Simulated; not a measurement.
# GeMn3N, a composed functional: a self-consistent calculation at fixed positions

Program: an electronic-structure code (development build), plane waves with its own PAW datasets. The cell is a known structure type with other elements put in, at an estimated volume. It was generated, and needn't be a real material.

## Input

Lengths are in Å, energies in eV and positions fractional. Keys for the starting density, mixing and convergence are left out.

```yaml
crystal:
  lattice:
    - [3.942054, 0.0, 0.0]
    - [0.0, 3.942054, 0.0]
    - [0.0, 0.0, 3.942054]
  atoms:
    - { symbol: Ge, position: [0.0, 0.0, 0.0] }
    - { symbol: Mn, position: [0.0, 0.5, 0.5] }
    - { symbol: Mn, position: [0.5, 0.0, 0.5] }
    - { symbol: Mn, position: [0.5, 0.5, 0.0] }
    - { symbol: "N", position: [0.5, 0.5, 0.5] }
kpoints:
  mp_grid: { grid: [5, 5, 5], shift: [0.5, 0.5, 0.5] }
magnetization:
  spin_polarized: false
scf:
  occupations: { method: fermi_dirac, width: 0.0179 }
  lower_state_search: "off"
hamiltonian:
  pseudopotentials: { kind: paw }
  xc: { exchange: r2scan, correlation: pbe }
basis:
  ecutwfc: 500
```

## Result

- Free energy: -16395.8885 eV per cell, -3279.1777 eV per atom (its zero depends on the PAW datasets)
- Energy extrapolated to zero smearing: -16395.8836 eV per cell
- Valence electrons: 64
- k-points at the start of the run: 10
- Spin: not polarised

Electrons near each atom are the smooth valence density's integral over a sphere (radii in Å: Ge 1.40, Mn 1.40, N 1.02). The spheres may overlap, only waves up to 11 Å⁻¹ are summed, and the values aren't ionic charges.

| Atom | Electrons |
|---|---|
| Ge 1 | 12.92 |
| Mn 2 | 14.86 |
| Mn 3 | 14.86 |
| Mn 4 | 14.86 |
| N 5 | 5.16 |

Long-wave Fourier components of the smooth valence density, as its integral over the cell times exp(-iG·r), in electrons:

| h k l | d, Å | Re | Im |
|---|---|---|---|
| 0 0 1 | 3.942 | -4.83 | 0.00 |
| 0 1 0 | 3.942 | -4.83 | 0.00 |
| 1 0 0 | 3.942 | -4.83 | 0.00 |
| 0 1 1 | 2.788 | 2.40 | 0.00 |
| 0 1 -1 | 2.788 | 2.40 | 0.00 |
| 1 0 1 | 2.788 | 2.40 | 0.00 |
| 1 0 -1 | 2.788 | 2.40 | 0.00 |
| 1 1 0 | 2.788 | 2.40 | 0.00 |
| 1 -1 0 | 2.788 | 2.40 | 0.00 |
| 1 1 1 | 2.276 | 30.9 | 0.00 |
| 1 1 -1 | 2.276 | 30.9 | 0.00 |
| 1 -1 1 | 2.276 | 30.9 | 0.00 |
| 1 -1 -1 | 2.276 | 30.9 | 0.00 |
| 0 0 2 | 1.971 | 31.3 | 0.00 |

This state isn't known to be the ground state.
